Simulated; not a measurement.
# CuF6K2Na, r2SCAN: a self-consistent calculation at fixed positions

Program: an electronic-structure code (development build), plane waves with its own PAW datasets. The cell is a known structure type with other elements put in, then strained and with its atoms displaced. It was generated, and needn't be a real material.

## Input

Lengths are in Å, energies in eV and positions fractional. Keys for the starting density, mixing and convergence are left out.

```yaml
crystal:
  lattice:
    - [0.056213, 4.190649, 4.3548]
    - [4.171455, 0.10674, 4.304273]
    - [4.054031, 4.022699, 0.224163]
  atoms:
    - { symbol: Cu, position: [0.022563, 0.017641, 0.988141] }
    - { symbol: F, position: [0.729591, 0.195782, 0.25971] }
    - { symbol: F, position: [0.262557, 0.774114, 0.229897] }
    - { symbol: F, position: [0.274755, 0.790692, 0.726808] }
    - { symbol: F, position: [0.808439, 0.208119, 0.76494] }
    - { symbol: F, position: [0.208886, 0.221682, 0.810119] }
    - { symbol: F, position: [0.749122, 0.784961, 0.268346] }
    - { symbol: K, position: [0.239022, 0.245622, 0.24858] }
    - { symbol: K, position: [0.737122, 0.744648, 0.749831] }
    - { symbol: Na, position: [0.524127, 0.499794, 0.485192] }
kpoints:
  mp_grid: { grid: [4, 4, 4], shift: [0.0, 0.5, 0.0] }
magnetization:
  spin_polarized: false
scf:
  occupations: { method: fermi_dirac, width: 0.12 }
  lower_state_search: "off"
hamiltonian:
  pseudopotentials: { kind: paw }
  xc: r2scan
total_charge: 1
basis:
  ecutwfc: 500
```

## Result

- Free energy: -16072.4510 eV per cell, -1607.2451 eV per atom (its zero depends on the PAW datasets)
- Energy extrapolated to zero smearing: -16072.3329 eV per cell
- Valence electrons: 87
- k-points at the start of the run: 32
- Spin: not polarised

Electrons near each atom are the smooth valence density's integral over a sphere (radii in Å: Cu 1.40, F 0.96, K 1.40, Na 1.40). The spheres may overlap, only waves up to 11 Å⁻¹ are summed, and the values aren't ionic charges.

| Atom | Electrons |
|---|---|
| Cu 1 | 19.93 |
| F 2 | 6.66 |
| F 3 | 6.64 |
| F 4 | 6.63 |
| F 5 | 6.68 |
| F 6 | 6.76 |
| F 7 | 6.61 |
| K 8 | 7.81 |
| K 9 | 7.81 |
| Na 10 | 8.50 |

Long-wave Fourier components of the smooth valence density, as its integral over the cell times exp(-iG·r), in electrons:

| h k l | d, Å | Re | Im |
|---|---|---|---|
| 1 1 1 | 4.896 | 16.0 | -2.55 |
| 1 0 0 | 4.814 | 10.2 | -1.31 |
| 0 1 0 | 4.735 | 17.6 | -1.46 |
| 0 0 1 | 4.559 | 10.4 | -0.01 |
| 1 1 0 | 4.207 | 21.8 | -9.54 |
| 0 1 1 | 4.082 | 22.5 | -3.74 |
| 1 0 1 | 4.046 | 23.4 | -1.07 |
| 2 1 1 | 3.019 | 19.3 | 0.56 |
| 1 2 1 | 2.994 | 22.2 | -3.47 |
| 1 -1 0 | 2.898 | 20.5 | 4.01 |
| 1 0 -1 | 2.869 | 19.9 | -9.69 |
| 1 1 2 | 2.849 | 19.0 | -3.78 |
| 0 1 -1 | 2.824 | 19.5 | -5.57 |
| 2 2 1 | 2.597 | 7.60 | -3.43 |

This state isn't known to be the ground state.
